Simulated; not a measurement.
# Cl8Cu2Rb4, r2SCAN: a self-consistent calculation at fixed positions

Program: an electronic-structure code (development build), plane waves with its own PAW datasets. The cell is a slab in vacuum. It was generated, and needn't be a real material.

## Input

Lengths are in Å, energies in eV and positions fractional. Keys for the starting density, mixing and convergence are left out.

```yaml
crystal:
  lattice:
    - [8.510661, 0.0, 0.0]
    - [0.076929, 7.127837, 0.0]
    - [0.0, 0.0, 22.90163124]
  atoms:
    - { symbol: Cl, position: [0.19811, 0.004292, 0.37955929] }
    - { symbol: Cl, position: [0.644767, 0.491701, 0.4339602] }
    - { symbol: Cl, position: [0.445258, 0.021564, 0.57392386] }
    - { symbol: Cl, position: [0.134475, 0.485198, 0.51799614] }
    - { symbol: Cl, position: [0.913975, 0.762463, 0.38946541] }
    - { symbol: Cl, position: [0.923163, 0.258983, 0.41117292] }
    - { symbol: Cl, position: [0.758841, 0.209709, 0.53600775] }
    - { symbol: Cl, position: [0.763573, 0.699304, 0.54782223] }
    - { symbol: Cu, position: [0.722603, 0.974818, 0.6288474] }
    - { symbol: Cu, position: [0.859398, 0.46578, 0.48045443] }
    - { symbol: Rb, position: [0.598974, 0.019925, 0.43136849] }
    - { symbol: Rb, position: [0.27494, 0.525349, 0.3711526] }
    - { symbol: Rb, position: [0.100793, 0.026518, 0.5088942] }
    - { symbol: Rb, position: [0.422286, 0.485839, 0.58575977] }
kpoints:
  mp_grid: { grid: [2, 3, 1], shift: [0.5, 0.5, 0.0] }
magnetization:
  spin_polarized: false
scf:
  occupations: { method: methfessel_paxton, width: 0.0547 }
  lower_state_search: "off"
hamiltonian:
  pseudopotentials: { kind: paw }
  xc: r2scan
efield:
  axis: 3
  dipole_correction: true
basis:
  ecutwfc: 500
```

## Result

- Free energy: -35058.5793 eV per cell, -2504.1842 eV per atom (its zero depends on the PAW datasets)
- Energy extrapolated to zero smearing: -35058.5758 eV per cell
- Valence electrons: 130
- k-points at the start of the run: 3
- Spin: not polarised

Electrons near each atom are the smooth valence density's integral over a sphere (radii in Å: Cl 1.28, Cu 1.40, Rb 1.40). The spheres may overlap, only waves up to 11 Å⁻¹ are summed, and the values aren't ionic charges.

| Atom | Electrons |
|---|---|
| Cl 1 | 6.13 |
| Cl 2 | 6.27 |
| Cl 3 | 6.18 |
| Cl 4 | 6.23 |
| Cl 5 | 6.11 |
| Cl 6 | 6.19 |
| Cl 7 | 6.24 |
| Cl 8 | 6.18 |
| Cu 9 | 17.86 |
| Cu 10 | 18.62 |
| Rb 11 | 7.45 |
| Rb 12 | 7.43 |
| Rb 13 | 7.47 |
| Rb 14 | 7.46 |

Long-wave Fourier components of the smooth valence density, as its integral over the cell times exp(-iG·r), in electrons:

| h k l | d, Å | Re | Im |
|---|---|---|---|
| 0 0 1 | 22.902 | -111 | -1.99 |
| 0 0 2 | 11.451 | 66.0 | 3.10 |
| 1 0 0 | 8.510 | 8.98 | 31.7 |
| 1 0 1 | 7.977 | -22.7 | -40.1 |
| 1 0 -1 | 7.977 | 3.03 | -16.4 |
| 0 0 3 | 7.634 | -17.1 | -3.31 |
| 0 1 0 | 7.128 | 0.21 | -4.67 |
| 1 0 2 | 6.830 | 26.8 | 37.4 |
| 1 0 -2 | 6.830 | -2.49 | 1.27 |
| 0 1 1 | 6.806 | 3.33 | 19.6 |
| 0 1 -1 | 6.806 | 5.44 | -7.39 |
| 0 1 2 | 6.051 | -12.9 | -28.0 |
| 0 1 -2 | 6.051 | -17.3 | 9.65 |
| 0 0 4 | 5.725 | -13.3 | 3.23 |

This state isn't known to be the ground state.
